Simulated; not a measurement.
# V, PBE: a self-consistent calculation at fixed positions

Program: an electronic-structure code (development build), plane waves with its own PAW datasets. The cell is a known structure type with other elements put in, then strained and with its atoms displaced. It was generated, and needn't be a real material.

## Input

Lengths are in Å, energies in eV and positions fractional. Keys for the starting density, mixing and convergence are left out.

```yaml
crystal:
  lattice:
    - [-1.600222, 1.584471, 1.575904]
    - [1.522154, -1.55813, 1.471495]
    - [1.521161, 1.479069, -1.549563]
  atoms:
    - { symbol: V, position: [0.997138, 0.968356, 0.970348] }
kpoints:
  mp_grid: { grid: [8, 8, 8], shift: [0.0, 0.0, 0.5] }
magnetization:
  spin_polarized: false
scf:
  occupations: { method: fermi_dirac }
  lower_state_search: "off"
hamiltonian:
  pseudopotentials: { kind: paw }
  xc: pbe
basis:
  ecutwfc: 420
```

## Result

- Free energy: -2912.4127 eV per cell, -2912.4127 eV per atom (its zero depends on the PAW datasets)
- Energy extrapolated to zero smearing: -2912.3828 eV per cell
- Valence electrons: 13
- k-points at the start of the run: 256
- Spin: not polarised

Electrons near each atom are the smooth valence density's integral over a sphere (radii in Å: V 1.40). The spheres may overlap, only waves up to 11 Å⁻¹ are summed, and the values aren't ionic charges.

| Atom | Electrons |
|---|---|
| V 1 | 12.38 |

Long-wave Fourier components of the smooth valence density, as its integral over the cell times exp(-iG·r), in electrons:

| h k l | d, Å | Re | Im |
|---|---|---|---|
| 1 -1 0 | 2.213 | 6.24 | -1.14 |
| 1 0 -1 | 2.207 | 6.23 | -1.06 |
| 1 0 0 | 2.175 | 6.22 | 0.11 |
| 0 1 -1 | 2.142 | 6.11 | 0.08 |
| 0 0 1 | 2.103 | 5.87 | 1.11 |
| 0 1 0 | 2.098 | 5.84 | 1.18 |
| 1 -1 1 | 1.530 | 3.87 | 0.02 |
| 1 1 -1 | 1.522 | 3.84 | 0.12 |
| 1 -1 -1 | 1.519 | 3.57 | -1.37 |
| 2 -1 -1 | 1.290 | 2.58 | -0.94 |
| 2 -1 0 | 1.287 | 2.68 | -0.44 |
| 2 0 -1 | 1.283 | 2.67 | -0.40 |
| 1 -2 1 | 1.251 | 2.50 | -0.49 |
| 1 1 -2 | 1.248 | 2.49 | -0.39 |

This state isn't known to be the ground state.
